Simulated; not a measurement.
# Mn2Sb2S4Br2, r2SCAN: a self-consistent calculation at fixed positions

Program: an electronic-structure code (development build), plane waves with its own PAW datasets. The cell matches entry 1528449 of the Crystallography Open Database, at 1.018 times its volume per atom.

## Input

Lengths are in Å, energies in eV and positions fractional. Keys for the starting density, mixing and convergence are left out.

```yaml
crystal:
  lattice:
    - [0.0, 3.873995, 0.0]
    - [6.372489, -1.936997, 0.0]
    - [0.168283, 0.0, -9.641014]
  atoms:
    - { symbol: Mn, position: [0.0, 0.0, 0.5] }
    - { symbol: Sb, position: [0.291, 0.582, 0.8094] }
    - { symbol: Sb, position: [0.709, 0.418, 0.1906] }
    - { symbol: S, position: [0.924, 0.848, 0.757] }
    - { symbol: S, position: [0.076, 0.152, 0.243] }
    - { symbol: Br, position: [0.366, 0.732, 0.4299] }
    - { symbol: Br, position: [0.634, 0.268, 0.5701] }
    - { symbol: S, position: [0.36, 0.72, 0.04884] }
    - { symbol: S, position: [0.64, 0.28, 0.95116] }
    - { symbol: Mn, position: [0.0, 0.0, 0.0] }
kpoints:
  mp_grid: { grid: [5, 3, 2], shift: [0.0, 0.0, 0.5] }
magnetization:
  spin_polarized: false
scf:
  occupations: { method: cold, width: 0.0457 }
  lower_state_search: "off"
hamiltonian:
  pseudopotentials: { kind: paw }
  xc: r2scan
basis:
  ecutwfc: 500
```

## Result

- Free energy: -30015.7222 eV per cell, -3001.5722 eV per atom (its zero depends on the PAW datasets)
- Energy extrapolated to zero smearing: -30015.7194 eV per cell
- Valence electrons: 98
- k-points at the start of the run: 15
- Spin: not polarised

Electrons near each atom are the smooth valence density's integral over a sphere (radii in Å: Mn 1.40, Sb 1.40, S 1.32, Br 1.40). The spheres may overlap, only waves up to 11 Å⁻¹ are summed, and the values aren't ionic charges.

| Atom | Electrons |
|---|---|
| Mn 1 | 13.96 |
| Sb 2 | 12.90 |
| Sb 3 | 12.90 |
| S 4 | 5.29 |
| S 5 | 5.29 |
| Br 6 | 6.07 |
| Br 7 | 6.07 |
| S 8 | 5.29 |
| S 9 | 5.29 |
| Mn 10 | 14.02 |

Long-wave Fourier components of the smooth valence density, as its integral over the cell times exp(-iG·r), in electrons:

| h k l | d, Å | Re | Im |
|---|---|---|---|
| 0 0 1 | 9.641 | 9.58 | 0.00 |
| 0 1 0 | 6.372 | 7.36 | 0.00 |
| 0 1 1 | 5.359 | -19.4 | 0.00 |
| 0 1 -1 | 5.273 | 3.36 | 0.00 |
| 0 0 2 | 4.821 | 13.1 | 0.00 |
| 0 1 2 | 3.877 | 21.3 | 0.00 |
| 0 1 -2 | 3.812 | 40.3 | 0.00 |
| 1 0 0 | 3.707 | 14.4 | 0.00 |
| 1 -1 0 | 3.707 | 14.4 | 0.00 |
| 1 0 1 | 3.466 | 9.78 | 0.00 |
| 1 -1 -1 | 3.466 | 9.78 | 0.00 |
| 1 0 -1 | 3.454 | -11.9 | 0.00 |
| 1 -1 1 | 3.454 | -11.9 | 0.00 |
| 0 0 3 | 3.214 | -15.4 | 0.00 |

This state isn't known to be the ground state.
